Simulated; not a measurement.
# NbH2, r2SCAN: a self-consistent calculation at fixed positions

Program: an electronic-structure code (development build), plane waves with its own PAW datasets. The cell is strained, with displaced atoms. It was generated, and needn't be a real material.

## Input

Lengths are in Å, energies in eV and positions fractional. Keys for the starting density, mixing and convergence are left out.

```yaml
crystal:
  lattice:
    - [-0.023065, 2.289293, 2.232571]
    - [2.251049, -0.016895, 2.226401]
    - [2.257099, 2.289172, -0.022945]
  atoms:
    - { symbol: Nb, position: [0.984837, 0.025277, 0.014239] }
    - { symbol: H, position: [0.262622, 0.26444, 0.251966] }
    - { symbol: H, position: [0.749749, 0.735562, 0.748786] }
kpoints:
  mp_grid: { grid: [7, 7, 7], shift: [0.0, 0.5, 0.5] }
magnetization:
  spin_polarized: false
scf:
  occupations: { method: fermi_dirac }
  lower_state_search: "off"
hamiltonian:
  pseudopotentials: { kind: paw }
  xc: r2scan
basis:
  ecutwfc: 500
```

## Result

- Free energy: -4596.2867 eV per cell, -1532.0956 eV per atom (its zero depends on the PAW datasets)
- Energy extrapolated to zero smearing: -4596.2702 eV per cell
- Valence electrons: 15
- k-points at the start of the run: 172
- Spin: not polarised

Electrons near each atom are the smooth valence density's integral over a sphere (radii in Å: Nb 1.40, H 0.66). The spheres may overlap, only waves up to 11 Å⁻¹ are summed, and the values aren't ionic charges.

| Atom | Electrons |
|---|---|
| Nb 1 | 11.53 |
| H 2 | 0.77 |
| H 3 | 0.77 |

Long-wave Fourier components of the smooth valence density, as its integral over the cell times exp(-iG·r), in electrons:

| h k l | d, Å | Re | Im |
|---|---|---|---|
| 0 0 1 | 2.630 | 5.70 | -0.52 |
| 1 0 0 | 2.630 | 5.66 | 0.56 |
| 0 1 0 | 2.620 | 5.52 | -0.91 |
| 1 1 1 | 2.594 | 5.73 | -0.87 |
| 1 0 1 | 2.298 | 3.66 | 0.07 |
| 0 1 1 | 2.265 | 3.42 | -1.15 |
| 1 1 0 | 2.241 | 3.49 | -0.25 |
| 1 -1 0 | 1.619 | 2.87 | 0.53 |
| 0 1 -1 | 1.610 | 2.87 | -0.15 |
| 1 1 2 | 1.607 | 2.81 | -0.56 |
| 1 0 -1 | 1.603 | 2.84 | 0.37 |
| 2 1 1 | 1.598 | 2.81 | -0.18 |
| 1 2 1 | 1.583 | 2.66 | -0.67 |
| 1 -1 1 | 1.385 | 1.32 | 0.21 |

This state isn't known to be the ground state.
